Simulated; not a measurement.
# PbO8AuSe2, PBE: a self-consistent calculation at fixed positions

Program: an electronic-structure code (development build), plane waves with its own PAW datasets. The cell is a known structure type with other elements put in, then strained and with its atoms displaced. It was generated, and needn't be a real material.

## Input

Lengths are in Å, energies in eV and positions fractional. Keys for the starting density, mixing and convergence are left out.

```yaml
crystal:
  lattice:
    - [0.026688, 5.208871, 0.099332]
    - [5.352823, -2.576896, -0.221072]
    - [3.486639, -0.10898, -6.806035]
  atoms:
    - { symbol: Pb, position: [0.50324, 0.002426, 0.495889] }
    - { symbol: O, position: [0.674956, 0.349403, 0.076195] }
    - { symbol: O, position: [0.323158, 0.65035, 0.926804] }
    - { symbol: Au, position: [0.99976, 0.00246, 0.997576] }
    - { symbol: O, position: [0.368716, 0.236474, 0.791357] }
    - { symbol: O, position: [0.131291, 0.760946, 0.209919] }
    - { symbol: O, position: [0.618862, 0.75863, 0.213249] }
    - { symbol: O, position: [0.866503, 0.235007, 0.790078] }
    - { symbol: Se, position: [0.700382, 0.402914, 0.839848] }
    - { symbol: Se, position: [0.298849, 0.600945, 0.155628] }
    - { symbol: O, position: [0.855427, 0.705166, 0.671122] }
    - { symbol: O, position: [0.147571, 0.288787, 0.333006] }
kpoints:
  mp_grid: { grid: [4, 4, 3], shift: [0.5, 0.0, 0.0] }
magnetization:
  spin_polarized: false
scf:
  occupations: { method: fermi_dirac }
  lower_state_search: "off"
hamiltonian:
  pseudopotentials: { kind: paw }
  xc: pbe
basis:
  ecutwfc: 420
```

## Result

- Free energy: -40518.4209 eV per cell, -3376.5351 eV per atom (its zero depends on the PAW datasets)
- Energy extrapolated to zero smearing: -40518.3864 eV per cell
- Valence electrons: 113
- k-points at the start of the run: 24
- Spin: not polarised

Electrons near each atom are the smooth valence density's integral over a sphere (radii in Å: Pb 1.40, O 0.95, Au 1.40, Se 1.40). The spheres may overlap, only waves up to 11 Å⁻¹ are summed, and the values aren't ionic charges.

| Atom | Electrons |
|---|---|
| Pb 1 | 11.57 |
| O 2 | 5.69 |
| O 3 | 5.75 |
| Au 4 | 18.29 |
| O 5 | 5.75 |
| O 6 | 5.78 |
| O 7 | 5.76 |
| O 8 | 5.78 |
| Se 9 | 18.25 |
| Se 10 | 18.29 |
| O 11 | 5.96 |
| O 12 | 5.86 |

Long-wave Fourier components of the smooth valence density, as its integral over the cell times exp(-iG·r), in electrons:

| h k l | d, Å | Re | Im |
|---|---|---|---|
| 0 0 1 | 6.688 | 31.0 | 0.09 |
| 0 1 1 | 5.210 | 10.2 | 0.08 |
| 0 1 0 | 4.697 | -3.21 | -0.19 |
| 1 0 0 | 4.606 | -1.45 | -0.13 |
| 1 -1 0 | 4.502 | -1.54 | 0.19 |
| 1 -1 -1 | 4.301 | -10.8 | -0.39 |
| 1 0 1 | 4.216 | -10.6 | 0.23 |
| 0 1 2 | 3.699 | 50.0 | 0.95 |
| 1 0 -1 | 3.477 | 32.1 | -1.21 |
| 1 -1 1 | 3.346 | 31.0 | 0.96 |
| 0 0 2 | 3.344 | -4.19 | 0.81 |
| 0 1 -1 | 3.186 | -25.7 | 0.39 |
| 1 -1 -2 | 3.108 | -4.22 | 0.10 |
| 1 0 2 | 3.014 | -4.14 | -0.49 |

This state isn't known to be the ground state.
